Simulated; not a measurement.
# Mn2, PBEsol: a self-consistent calculation at fixed positions

Program: an electronic-structure code (development build), plane waves with its own PAW datasets. The cell is a known structure type with other elements put in, at an estimated volume. It was generated, and needn't be a real material.

## Input

Lengths are in Å, energies in eV and positions fractional. Keys for the starting density, mixing and convergence are left out.

```yaml
crystal:
  lattice:
    - [2.72311957, 0.01896616, -0.01029273]
    - [-0.00279684, 2.66895872, -0.03736017]
    - [0.06587553, 0.17688857, 4.03725997]
  atoms:
    - { symbol: Mn, position: [0.993202076, 0.990227434, 0.009500225], spin: 3.92, spin_axis: [0.0, 0.0, 1.0] }
    - { symbol: Mn, position: [0.490152909, 0.517322183, 0.502077739], spin: 3.92, spin_axis: [0.86603, 0.0, 0.5] }
kpoints:
  mp_grid: { grid: [7, 7, 5], shift: [0.0, 0.0, 0.0] }
magnetization:
  noncollinear: true
  spin_orbit: false
scf:
  occupations: { method: cold, width: 0.2365 }
hamiltonian:
  pseudopotentials: { kind: paw }
  xc: pbesol
basis:
  ecutwfc: 420
```

## Result

The moments were held by a constraint that the input above leaves out: spin_locking {"lock_directions": true}.

- Free energy: -7736.0638 eV per cell, -3868.0319 eV per atom (its zero depends on the PAW datasets)
- Energy extrapolated to zero smearing: -7736.0629 eV per cell
- Valence electrons: 30
- k-points at the start of the run: 123
- Spin: spinor wavefunctions
- Total spin moment of the cell: about (2.6, 0.0, 4.6) μB

Electrons near each atom are the smooth valence density's integral over a sphere (radii in Å: Mn 1.40). The spheres may overlap, only waves up to 11 Å⁻¹ are summed, and the values aren't ionic charges. The spin moments are the program's own, under a smooth weight round each atom that overlaps its neighbours', so an atom can show some of a neighbour's spin and they needn't add up to the total.

| Atom | Electrons | Spin moment (x, y, z), μB |
|---|---|---|
| Mn 1 | 14.36 | 0.03, 0.00, 2.81 |
| Mn 2 | 14.36 | 2.42, 0.00, 1.42 |

Long-wave Fourier components of the smooth valence density, as its integral over the cell times exp(-iG·r), in electrons:

| h k l | d, Å | Re | Im |
|---|---|---|---|
| 0 0 1 | 4.040 | -0.02 | -0.57 |
| 1 0 0 | 2.723 | 0.01 | -0.19 |
| 0 1 0 | 2.668 | 0.04 | 1.63 |
| 1 0 1 | 2.271 | 16.8 | 0.27 |
| 0 1 1 | 2.257 | 16.6 | -1.00 |
| 1 0 -1 | 2.245 | 16.6 | 1.47 |
| 0 1 -1 | 2.196 | 16.2 | 0.20 |
| 0 0 2 | 2.020 | 15.0 | -1.10 |
| 1 1 0 | 1.911 | 14.2 | 0.41 |
| 1 -1 0 | 1.900 | 14.1 | 1.07 |
| 1 1 1 | 1.748 | 0.01 | 0.67 |
| 1 -1 -1 | 1.728 | 0.10 | -0.90 |
| 1 -1 1 | 1.712 | 0.06 | -1.47 |
| 1 1 -1 | 1.708 | -0.08 | 1.23 |
